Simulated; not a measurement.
# Ni5Dy, PBE: a self-consistent calculation at fixed positions

Program: an electronic-structure code (development build), plane waves with its own PAW datasets. The cell is a known structure type with other elements put in, then strained and with its atoms displaced. It was generated, and needn't be a real material.

## Input

Lengths are in Å, energies in eV and positions fractional. Keys for the starting density, mixing and convergence are left out.

```yaml
crystal:
  lattice:
    - [2.41369, 4.102038, -0.017238]
    - [-2.426141, 4.109227, -0.005361]
    - [-0.009938, -0.010917, 4.019114]
  atoms:
    - { symbol: Ni, position: [0.3433, 0.331246, 0.981895] }
    - { symbol: Ni, position: [0.650358, 0.712636, 0.981167] }
    - { symbol: Ni, position: [0.475675, 0.491891, 0.472237] }
    - { symbol: Ni, position: [0.523115, 0.994575, 0.49583] }
    - { symbol: Ni, position: [0.00075, 0.49361, 0.499364] }
    - { symbol: Dy, position: [0.966507, 0.011756, 0.021867] }
kpoints:
  mp_grid: { grid: [4, 4, 5], shift: [0.0, 0.5, 0.5] }
magnetization:
  spin_polarized: false
scf:
  occupations: { method: fermi_dirac }
  lower_state_search: "off"
hamiltonian:
  pseudopotentials: { kind: paw }
  xc: pbe
basis:
  ecutwfc: 420
```

## Result

- Free energy: -39801.4550 eV per cell, -6633.5758 eV per atom (its zero depends on the PAW datasets)
- Energy extrapolated to zero smearing: -39800.9466 eV per cell
- Valence electrons: 110
- k-points at the start of the run: 40
- Spin: not polarised

Electrons near each atom are the smooth valence density's integral over a sphere (radii in Å: Ni 1.38, Dy 1.40). The spheres may overlap, only waves up to 11 Å⁻¹ are summed, and the values aren't ionic charges.

| Atom | Electrons |
|---|---|
| Ni 1 | 17.99 |
| Ni 2 | 17.91 |
| Ni 3 | 17.98 |
| Ni 4 | 18.03 |
| Ni 5 | 17.90 |
| Dy 6 | 18.06 |

Long-wave Fourier components of the smooth valence density, as its integral over the cell times exp(-iG·r), in electrons:

| h k l | d, Å | Re | Im |
|---|---|---|---|
| 0 1 0 | 4.175 | -11.2 | -0.47 |
| 1 0 0 | 4.164 | -17.7 | 2.69 |
| 1 1 0 | 4.106 | -17.5 | 8.39 |
| 0 0 1 | 4.019 | -0.24 | -1.65 |
| 1 0 -1 | 2.902 | 9.65 | 3.23 |
| 0 1 1 | 2.898 | 15.3 | 0.41 |
| 0 1 -1 | 2.893 | 16.2 | 1.95 |
| 1 0 1 | 2.882 | 9.66 | 1.56 |
| 1 1 -1 | 2.880 | 10.5 | 5.00 |
| 1 1 1 | 2.864 | 11.6 | -5.51 |
| 1 -1 0 | 2.420 | 21.3 | 10.5 |
| 1 2 0 | 2.385 | 21.3 | -6.47 |
| 2 1 0 | 2.379 | 21.9 | -6.36 |
| 0 2 0 | 2.087 | 26.0 | 5.72 |

This state isn't known to be the ground state.
